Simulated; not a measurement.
# O7P2H4Cs2, r2SCAN: a self-consistent calculation at fixed positions

Program: an electronic-structure code (development build), plane waves with its own PAW datasets. The cell is a crystal's, with a point defect. It was generated, and needn't be a real material.

## Input

Lengths are in Å, energies in eV and positions fractional. Keys for the starting density, mixing and convergence are left out.

```yaml
crystal:
  lattice:
    - [0.039307, 5.547918, 3.509966]
    - [-0.011968, -5.545702, 3.506701]
    - [5.214346, 0.024837, -3.487948]
  atoms:
    - { symbol: O, position: [0.27522, 0.049084, 0.056008] }
    - { symbol: O, position: [0.991308, 0.22008, 0.943791] }
    - { symbol: O, position: [0.971875, 0.245293, 0.442747] }
    - { symbol: P, position: [0.999623, 0.99921, 0.996013] }
    - { symbol: P, position: [0.754433, 0.251021, 0.50093] }
    - { symbol: H, position: [0.277088, 0.915235, 0.914412] }
    - { symbol: H, position: [0.00273, 0.364305, 0.085557] }
    - { symbol: H, position: [0.115235, 0.251355, 0.585887] }
    - { symbol: H, position: [0.664593, 0.528511, 0.415302] }
    - { symbol: Cs, position: [0.515914, 0.515574, 0.99852] }
    - { symbol: Cs, position: [0.26651, 0.766272, 0.49902] }
    - { symbol: O, position: [0.975416, 0.035912, 0.232962] }
    - { symbol: O, position: [0.801438, 0.744055, 0.7723] }
    - { symbol: O, position: [0.49623, 0.051001, 0.269497] }
    - { symbol: O, position: [0.780414, 0.224019, 0.728129] }
kpoints:
  mp_grid: { grid: [4, 4, 4], shift: [0.0, 0.0, 0.5] }
magnetization:
  spin_polarized: false
scf:
  occupations: { method: fermi_dirac }
  lower_state_search: "off"
hamiltonian:
  pseudopotentials: { kind: paw }
  xc: r2scan
basis:
  ecutwfc: 500
```

## Result

- Free energy: -16923.4216 eV per cell, -1128.2281 eV per atom (its zero depends on the PAW datasets)
- Energy extrapolated to zero smearing: -16923.4212 eV per cell
- Valence electrons: 74
- k-points at the start of the run: 32
- Spin: not polarised

Electrons near each atom are the smooth valence density's integral over a sphere (radii in Å: O 0.95, P 1.39, H 0.66, Cs 1.40). The spheres may overlap, only waves up to 11 Å⁻¹ are summed, and the values aren't ionic charges.

| Atom | Electrons |
|---|---|
| O 1 | 6.03 |
| O 2 | 6.05 |
| O 3 | 6.02 |
| P 4 | 9.97 |
| P 5 | 8.84 |
| H 6 | 0.87 |
| H 7 | 0.88 |
| H 8 | 0.81 |
| H 9 | 0.55 |
| Cs 10 | 6.73 |
| Cs 11 | 6.71 |
| O 12 | 6.05 |
| O 13 | 5.97 |
| O 14 | 6.02 |
| O 15 | 6.05 |

Long-wave Fourier components of the smooth valence density, as its integral over the cell times exp(-iG·r), in electrons:

| h k l | d, Å | Re | Im |
|---|---|---|---|
| 1 -1 0 | 5.547 | 0.88 | 5.38 |
| 0 0 1 | 5.228 | 4.86 | -1.94 |
| 1 0 0 | 5.185 | 10.1 | 5.09 |
| 0 1 0 | 5.160 | 14.8 | -12.9 |
| 0 1 -1 | 5.154 | 6.93 | 8.92 |
| 1 0 -1 | 5.133 | 9.68 | -6.76 |
| 1 -1 1 | 3.823 | 15.3 | -4.26 |
| 1 -1 -1 | 3.786 | 18.2 | -4.82 |
| 1 1 -1 | 3.508 | -0.37 | -4.51 |
| 2 -1 0 | 3.134 | 2.23 | 15.8 |
| 1 -2 1 | 3.126 | 8.13 | -9.39 |
| 1 -2 0 | 3.117 | -14.1 | -10.6 |
| 2 -1 -1 | 3.112 | -9.60 | 5.75 |
| 1 0 1 | 3.020 | -9.07 | -0.94 |

This state isn't known to be the ground state.
